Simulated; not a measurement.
# As8Cd4, r2SCAN: a self-consistent calculation at fixed positions

Program: an electronic-structure code (development build), plane waves with its own PAW datasets. The cell is a known structure type with other elements put in, then strained and with its atoms displaced. It was generated, and needn't be a real material.

## Input

Lengths are in Å, energies in eV and positions fractional. Keys for the starting density, mixing and convergence are left out.

```yaml
crystal:
  lattice:
    - [6.317779, 0.024565, -0.039243]
    - [0.026593, 6.880125, 0.03441]
    - [-0.999562, 0.028724, 6.473218]
  atoms:
    - { symbol: As, position: [0.396161, 0.098684, 0.165443] }
    - { symbol: As, position: [0.63768, 0.563109, 0.337432] }
    - { symbol: As, position: [0.568045, 0.886792, 0.789004] }
    - { symbol: As, position: [0.444929, 0.348443, 0.73309] }
    - { symbol: Cd, position: [0.196698, 0.496778, 0.27266] }
    - { symbol: Cd, position: [0.773103, 0.94127, 0.212668] }
    - { symbol: Cd, position: [0.784297, 0.527835, 0.681892] }
    - { symbol: Cd, position: [0.183866, 0.010274, 0.786732] }
    - { symbol: As, position: [0.917067, 0.246508, 0.003625] }
    - { symbol: As, position: [0.119625, 0.7785, 0.508024] }
    - { symbol: As, position: [0.092253, 0.740157, 0.981353] }
    - { symbol: As, position: [0.931686, 0.186369, 0.515059] }
kpoints:
  mp_grid: { grid: [3, 3, 3], shift: [0.5, 0.0, 0.5] }
magnetization:
  spin_polarized: false
scf:
  occupations: { method: gaussian, width: 0.0415 }
  lower_state_search: "off"
hamiltonian:
  pseudopotentials: { kind: paw }
  xc: r2scan
basis:
  ecutwfc: 500
```

## Result

- Free energy: -71980.7301 eV per cell, -5998.3942 eV per atom (its zero depends on the PAW datasets)
- Energy extrapolated to zero smearing: -71980.7290 eV per cell
- Valence electrons: 200
- k-points at the start of the run: 14
- Spin: not polarised

Electrons near each atom are the smooth valence density's integral over a sphere (radii in Å: As 1.40, Cd 1.40). The spheres may overlap, only waves up to 11 Å⁻¹ are summed, and the values aren't ionic charges.

| Atom | Electrons |
|---|---|
| As 1 | 13.75 |
| As 2 | 13.96 |
| As 3 | 13.73 |
| As 4 | 13.68 |
| Cd 5 | 18.77 |
| Cd 6 | 18.80 |
| Cd 7 | 18.96 |
| Cd 8 | 19.20 |
| As 9 | 13.77 |
| As 10 | 13.96 |
| As 11 | 14.01 |
| As 12 | 13.88 |

Long-wave Fourier components of the smooth valence density, as the integral over the cell of the density times exp(-iG·r), in electrons:

| h k l | d, Å | Re | Im |
|---|---|---|---|
| 0 1 0 | 6.880 | 7.14 | 4.21 |
| 0 0 1 | 6.467 | -0.11 | 5.14 |
| 1 0 0 | 6.238 | 20.2 | 0.78 |
| 1 0 -1 | 4.895 | -3.85 | -5.95 |
| 0 1 1 | 4.736 | 26.0 | 2.16 |
| 0 1 -1 | 4.688 | 20.4 | -10.2 |
| 1 1 0 | 4.642 | 4.45 | -3.73 |
| 1 -1 0 | 4.600 | 1.99 | -11.4 |
| 1 0 1 | 4.171 | 0.48 | -10.7 |
| 1 -1 -1 | 3.989 | -49.5 | 2.33 |
| 1 1 -1 | 3.987 | -51.3 | -0.87 |
| 1 1 1 | 3.587 | 23.5 | 17.6 |
| 1 -1 1 | 3.547 | 26.4 | 5.19 |
| 0 2 0 | 3.440 | 23.3 | 0.61 |

This state isn't known to be the ground state.
